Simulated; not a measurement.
# Ni2F4, a composed functional: a self-consistent calculation at fixed positions

Program: an electronic-structure code (development build), plane waves with its own PAW datasets. The cell is a known structure type with other elements put in, at an estimated volume. It was generated, and needn't be a real material.

## Input

Lengths are in Å, energies in eV and positions fractional. Keys for the starting density, mixing and convergence are left out.

```yaml
crystal:
  lattice:
    - [4.63248904, 0.0, 0.0]
    - [0.0, 4.63248904, 0.0]
    - [0.0, 0.0, 3.26392952]
  atoms:
    - { symbol: Ni, position: [0.0, 0.0, 0.0], spin: 2.0 }
    - { symbol: Ni, position: [0.5, 0.5, 0.5], spin: -2.0 }
    - { symbol: F, position: [0.3, 0.3, 0.0] }
    - { symbol: F, position: [0.2, 0.8, 0.5] }
    - { symbol: F, position: [0.7, 0.7, 0.0] }
    - { symbol: F, position: [0.8, 0.2, 0.5] }
kpoints:
  mp_grid: { grid: [4, 4, 6], shift: [0, 0, 0] }
magnetization:
  spin_polarized: true
scf:
  occupations: { method: fermi_dirac }
hamiltonian:
  pseudopotentials: { kind: paw }
  xc:
    exchange: hjs_pbesol
    correlation: pbesol
    exx: { coeff: 0.262, omega: 0.166 }
basis:
  ecutwfc: 420
```

## Result

- Free energy: -14840.6700 eV per cell, -2473.4450 eV per atom (its zero depends on the PAW datasets)
- Energy extrapolated to zero smearing: -14840.6700 eV per cell
- Valence electrons: 64
- k-points at the start of the run: 28
- Spin: collinear
- Total spin moment of the cell: about 0.0 μB

Electrons near each atom are the smooth valence density's integral over a sphere (radii in Å: Ni 1.38, F 0.96). The spheres may overlap, only waves up to 11 Å⁻¹ are summed, and the values aren't ionic charges. The spin moments are the program's own, from other spheres that don't overlap.

| Atom | Electrons | Spin moment, μB |
|---|---|---|
| Ni 1 | 17.31 | 1.75 |
| Ni 2 | 17.31 | -1.75 |
| F 3 | 6.75 | -0.03 |
| F 4 | 6.75 | 0.03 |
| F 5 | 6.75 | -0.03 |
| F 6 | 6.75 | 0.03 |

Long-wave Fourier components of the smooth valence density, as its integral over the cell times exp(-iG·r), in electrons:

| h k l | d, Å | Re | Im |
|---|---|---|---|
| 1 1 0 | 3.276 | 29.9 | 0.00 |
| 1 -1 0 | 3.276 | 29.9 | 0.00 |
| 0 1 1 | 2.668 | 19.0 | 0.00 |
| 0 1 -1 | 2.668 | 19.0 | 0.00 |
| 1 0 1 | 2.668 | 19.0 | 0.00 |
| 1 0 -1 | 2.668 | 19.0 | 0.00 |
| 0 2 0 | 2.316 | 8.48 | 0.00 |
| 2 0 0 | 2.316 | 8.48 | 0.00 |
| 1 1 1 | 2.312 | -16.7 | 0.00 |
| 1 1 -1 | 2.312 | -16.7 | 0.00 |
| 1 -1 1 | 2.312 | 16.7 | 0.00 |
| 1 -1 -1 | 2.312 | 16.7 | 0.00 |
| 1 2 0 | 2.072 | 9.25 | 0.00 |
| 1 -2 0 | 2.072 | -9.25 | 0.00 |

This state isn't known to be the ground state.
